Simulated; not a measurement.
# Pt2Ba2, HSE06: a self-consistent calculation at fixed positions

Program: an electronic-structure code (development build), plane waves with its own PAW datasets. The cell matches entry 4113101 of the Crystallography Open Database, at 0.976 times its volume per atom.

## Input

Lengths are in Å, energies in eV and positions fractional. Keys for the starting density, mixing and convergence are left out.

```yaml
crystal:
  lattice:
    - [2.508446, 4.344755, 0.0]
    - [-2.508446, 4.344755, 0.0]
    - [0.0, 0.0, 5.377012]
  atoms:
    - { symbol: Pt, position: [0.0, 0.0, 0.0] }
    - { symbol: Pt, position: [0.0, 0.0, 0.5] }
    - { symbol: Ba, position: [0.3333, 0.3334, 0.25] }
    - { symbol: Ba, position: [0.6666, 0.6667, 0.75] }
kpoints:
  mp_grid: { grid: [3, 3, 2], shift: [0, 0, 0] }
magnetization:
  spin_polarized: false
scf:
  occupations: { method: fermi_dirac }
hamiltonian:
  pseudopotentials: { kind: paw }
  xc: hse06
basis:
  ecutwfc: 420
```

## Result

The hybrid ran on the mesh above. Its free energy and density were then corrected to a 4×4×4 mesh, by adding the change that a PBE run showed between the two meshes.

- Free energy: -36962.4443 eV per cell, -9240.6111 eV per atom (its zero depends on the PAW datasets)
- Valence electrons: 56
- k-points at the start of the run: 8
- Spin: not polarised

Electrons near each atom are the smooth valence density's integral over a sphere (radii in Å: Pt 1.40, Ba 1.40). The spheres may overlap, only waves up to 11 Å⁻¹ are summed, and the values aren't ionic charges.

| Atom | Electrons |
|---|---|
| Pt 1 | 17.07 |
| Pt 2 | 17.07 |
| Ba 3 | 7.42 |
| Ba 4 | 7.42 |

Long-wave Fourier components of the smooth valence density, as its integral over the cell times exp(-iG·r), in electrons:

| h k l | d, Å | Re | Im |
|---|---|---|---|
| 0 1 0 | 4.345 | 22.7 | 0.00 |
| 1 0 0 | 4.345 | 22.7 | 0.00 |
| 1 1 0 | 4.345 | 22.7 | 0.00 |
| 0 1 1 | 3.379 | -7.23 | 0.00 |
| 0 1 -1 | 3.379 | 7.23 | 0.00 |
| 1 0 1 | 3.379 | -7.23 | 0.00 |
| 1 0 -1 | 3.379 | 7.23 | 0.00 |
| 1 1 1 | 3.379 | 7.23 | 0.00 |
| 1 1 -1 | 3.379 | -7.23 | 0.00 |
| 0 0 2 | 2.688 | 13.9 | 0.00 |
| 1 -1 0 | 2.508 | 22.3 | 0.00 |
| 1 2 0 | 2.508 | 22.3 | 0.00 |
| 2 1 0 | 2.508 | 22.3 | 0.00 |
| 0 1 2 | 2.286 | 17.6 | 0.00 |

This state isn't known to be the ground state.
